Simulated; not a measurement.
# O6IPrBi2Nb2Br2, PBE: a self-consistent calculation at fixed positions

Program: an electronic-structure code (development build), plane waves with its own PAW datasets. The cell is a stack of two films. It was generated, and needn't be a real material.

## Input

Lengths are in Å, energies in eV and positions fractional. Keys for the starting density, mixing and convergence are left out.

```yaml
crystal:
  lattice:
    - [3.829613, 0.006195, 0.004043]
    - [-0.01443, -8.915143, -0.011754]
    - [0.008115, 0.010128, 7.698928]
  atoms:
    - { symbol: O, position: [0.308252, 0.833926, 0.415229] }
    - { symbol: O, position: [0.783226, 0.834893, 0.143132] }
    - { symbol: O, position: [0.296241, 0.132426, 0.408321] }
    - { symbol: O, position: [0.784403, 0.131623, 0.143697] }
    - { symbol: I, position: [0.793506, 0.491539, 0.406324] }
    - { symbol: Pr, position: [0.770192, 0.983485, 0.408365] }
    - { symbol: Bi, position: [0.28114, 0.7171, 0.137721] }
    - { symbol: Bi, position: [0.290874, 0.247465, 0.14217] }
    - { symbol: Nb, position: [0.005421, 0.677921, 0.683804] }
    - { symbol: Nb, position: [0.498668, 0.469812, 0.889864] }
    - { symbol: O, position: [0.981811, 0.540994, 0.885493] }
    - { symbol: O, position: [0.480683, 0.60981, 0.6941] }
    - { symbol: Br, position: [0.010063, 0.902256, 0.87381] }
    - { symbol: Br, position: [0.479849, 0.244624, 0.680444] }
kpoints:
  mp_grid: { grid: [5, 2, 3], shift: [0.5, 0.5, 0.5] }
magnetization:
  spin_polarized: false
scf:
  occupations: { method: fermi_dirac }
  lower_state_search: "off"
hamiltonian:
  pseudopotentials: { kind: paw }
  xc: pbe
basis:
  ecutwfc: 420
```

## Result

- Free energy: -57316.8400 eV per cell, -4094.0600 eV per atom (its zero depends on the PAW datasets)
- Energy extrapolated to zero smearing: -57316.5291 eV per cell
- Valence electrons: 136
- k-points at the start of the run: 15
- Spin: not polarised

Electrons near each atom are the smooth valence density's integral over a sphere (radii in Å: O 0.95, I 1.40, Pr 1.40, Bi 1.40, Nb 1.40, Br 1.40). The spheres may overlap, only waves up to 11 Å⁻¹ are summed, and the values aren't ionic charges.

| Atom | Electrons |
|---|---|
| O 1 | 5.61 |
| O 2 | 5.68 |
| O 3 | 5.62 |
| O 4 | 5.64 |
| I 5 | 15.14 |
| Pr 6 | 10.51 |
| Bi 7 | 12.80 |
| Bi 8 | 12.82 |
| Nb 9 | 11.73 |
| Nb 10 | 11.79 |
| O 11 | 5.83 |
| O 12 | 5.84 |
| Br 13 | 6.19 |
| Br 14 | 6.11 |

Long-wave Fourier components of the smooth valence density, as its integral over the cell times exp(-iG·r), in electrons:

| h k l | d, Å | Re | Im |
|---|---|---|---|
| 0 1 0 | 8.915 | -14.7 | 12.4 |
| 0 0 1 | 7.699 | 0.25 | -13.4 |
| 0 1 -1 | 5.835 | 3.52 | 17.9 |
| 0 1 1 | 5.819 | -13.2 | -20.6 |
| 0 2 0 | 4.457 | 0.01 | -10.3 |
| 0 2 -1 | 3.862 | -18.6 | -5.99 |
| 0 2 1 | 3.853 | -8.40 | 11.2 |
| 0 0 2 | 3.849 | -3.74 | 3.00 |
| 1 0 0 | 3.830 | -1.40 | -0.81 |
| 0 1 -2 | 3.538 | 0.25 | 3.46 |
| 0 1 2 | 3.531 | 5.23 | -11.2 |
| 1 -1 0 | 3.523 | 3.98 | -14.9 |
| 1 1 0 | 3.515 | 3.56 | 10.2 |
| 1 0 1 | 3.432 | -1.88 | -10.1 |

This state isn't known to be the ground state.
